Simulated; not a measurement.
# Dy2Au6, PBE: a self-consistent calculation at fixed positions

Program: an electronic-structure code (development build), plane waves with its own PAW datasets. The cell is a known structure type with other elements put in, at an estimated volume. It was generated, and needn't be a real material.

## Input

Lengths are in Å, energies in eV and positions fractional. Keys for the starting density, mixing and convergence are left out.

```yaml
crystal:
  lattice:
    - [6.183181, 0.0, 0.0]
    - [0.0, 5.06711023, 0.0]
    - [0.0, 0.0, 5.18996124]
  atoms:
    - { symbol: Dy, position: [0.0, 0.0, 0.655] }
    - { symbol: Dy, position: [0.5, 0.5, 0.345] }
    - { symbol: Au, position: [0.25, 0.0, 0.155] }
    - { symbol: Au, position: [0.75, 0.0, 0.155] }
    - { symbol: Au, position: [0.75, 0.5, 0.845] }
    - { symbol: Au, position: [0.25, 0.5, 0.845] }
    - { symbol: Au, position: [0.0, 0.5, 0.345] }
    - { symbol: Au, position: [0.5, 0.0, 0.655] }
kpoints:
  mp_grid: { grid: [3, 4, 4], shift: [0.5, 0.0, 0.5] }
magnetization:
  spin_polarized: true
scf:
  occupations: { method: fermi_dirac }
hamiltonian:
  pseudopotentials: { kind: paw }
  xc: pbe
basis:
  ecutwfc: 420
```

## Result

- Free energy: -100112.2586 eV per cell, -12514.0323 eV per atom (its zero depends on the PAW datasets)
- Energy extrapolated to zero smearing: -100112.0725 eV per cell
- Valence electrons: 154
- k-points at the start of the run: 24 (the crystal's symmetry wasn't imposed)
- Spin: collinear
- Total spin moment of the cell: about 9.5 μB

Electrons near each atom are the smooth valence density's integral over a sphere (radii in Å: Dy 1.40, Au 1.40). The spheres may overlap, only waves up to 11 Å⁻¹ are summed, and the values aren't ionic charges. The spin moments are the program's own, from other spheres that don't overlap.

| Atom | Electrons | Spin moment, μB |
|---|---|---|
| Dy 1 | 17.82 | 4.69 |
| Dy 2 | 17.82 | 4.69 |
| Au 3 | 17.83 | 0.00 |
| Au 4 | 17.83 | 0.00 |
| Au 5 | 17.83 | 0.00 |
| Au 6 | 17.83 | 0.00 |
| Au 7 | 17.83 | 0.00 |
| Au 8 | 17.83 | 0.00 |

Long-wave Fourier components of the smooth valence density, as its integral over the cell times exp(-iG·r), in electrons:

| h k l | d, Å | Re | Im |
|---|---|---|---|
| 0 0 1 | 5.190 | -0.71 | 0.00 |
| 1 0 1 | 3.975 | 0.00 | 0.98 |
| 1 0 -1 | 3.975 | 0.00 | -0.98 |
| 1 1 0 | 3.919 | 1.22 | 0.00 |
| 1 -1 0 | 3.919 | 1.22 | 0.00 |
| 0 1 1 | 3.626 | 0.00 | 0.96 |
| 0 1 -1 | 3.626 | 0.00 | -0.96 |
| 1 1 1 | 3.128 | -0.84 | 0.00 |
| 1 1 -1 | 3.128 | -0.84 | 0.00 |
| 1 -1 1 | 3.128 | -0.84 | 0.00 |
| 1 -1 -1 | 3.128 | -0.84 | 0.00 |
| 2 0 0 | 3.092 | 1.68 | 0.00 |
| 2 0 1 | 2.656 | -47.9 | 0.00 |
| 2 0 -1 | 2.656 | -47.9 | 0.00 |

This state isn't known to be the ground state. An open f shell has many self-consistent states, and a run often ends in a higher one.
